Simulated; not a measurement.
# BaGd2NiO5, r2SCAN: a self-consistent calculation at fixed positions

Program: an electronic-structure code (development build), plane waves with its own PAW datasets. The cell is a slab in vacuum. It was generated, and needn't be a real material.

## Input

Lengths are in Å, energies in eV and positions fractional. Keys for the starting density, mixing and convergence are left out.

```yaml
crystal:
  lattice:
    - [5.904772, 0.0, 0.0]
    - [0.045943, 3.851938, 0.0]
    - [0.0, 0.0, 21.3116667]
  atoms:
    - { symbol: Ba, position: [0.408473, 0.402783, 0.60115743] }
    - { symbol: Gd, position: [0.927526, 0.41737, 0.48336397] }
    - { symbol: Gd, position: [0.398884, 0.898938, 0.44671674] }
    - { symbol: Ni, position: [0.864232, 0.888726, 0.59741267] }
    - { symbol: O, position: [0.190568, 0.401433, 0.39978325] }
    - { symbol: O, position: [0.655425, 0.446218, 0.39884257] }
    - { symbol: O, position: [0.169203, 0.901434, 0.51692076] }
    - { symbol: O, position: [0.691403, 0.876414, 0.50970374] }
    - { symbol: O, position: [0.952208, 0.397597, 0.59966931] }
kpoints:
  mp_grid: { grid: [3, 5, 1], shift: [0.0, 0.5, 0.0] }
magnetization:
  spin_polarized: false
scf:
  occupations: { method: fermi_dirac }
  lower_state_search: standard
hamiltonian:
  pseudopotentials: { kind: paw }
  xc: r2scan
efield:
  axis: 3
  dipole_correction: true
basis:
  ecutwfc: 500
```

## Result

- Free energy: -33333.4527 eV per cell, -3703.7170 eV per atom (its zero depends on the PAW datasets)
- Energy extrapolated to zero smearing: -33333.2029 eV per cell
- Valence electrons: 94
- k-points at the start of the run: 8
- Spin: not polarised

Electrons near each atom are the smooth valence density's integral over a sphere (radii in Å: Ba 1.40, Gd 1.40, Ni 1.38, O 0.95). The spheres may overlap, only waves up to 11 Å⁻¹ are summed, and the values aren't ionic charges.

| Atom | Electrons |
|---|---|
| Ba 1 | 7.33 |
| Gd 2 | 15.79 |
| Gd 3 | 15.96 |
| Ni 4 | 17.54 |
| O 5 | 5.48 |
| O 6 | 5.41 |
| O 7 | 5.72 |
| O 8 | 5.67 |
| O 9 | 5.62 |

Long-wave Fourier components of the smooth valence density, as its integral over the cell times exp(-iG·r), in electrons:

| h k l | d, Å | Re | Im |
|---|---|---|---|
| 0 0 1 | 21.312 | -83.2 | 5.65 |
| 0 0 2 | 10.656 | 55.5 | -7.22 |
| 0 0 3 | 7.104 | -22.2 | 3.10 |
| 1 0 0 | 5.904 | 11.5 | 7.89 |
| 1 0 1 | 5.690 | -18.7 | 2.84 |
| 1 0 -1 | 5.690 | -2.09 | -15.9 |
| 0 0 4 | 5.328 | -4.53 | 5.19 |
| 1 0 2 | 5.165 | 21.3 | -12.6 |
| 1 0 -2 | 5.165 | -6.37 | 18.9 |
| 1 0 3 | 4.541 | -18.8 | 18.0 |
| 1 0 -3 | 4.541 | 10.9 | -16.3 |
| 0 0 5 | 4.262 | 17.0 | -14.2 |
| 1 0 4 | 3.955 | 12.6 | -16.8 |
| 1 0 -4 | 3.955 | -9.93 | 9.75 |

This state isn't known to be the ground state.
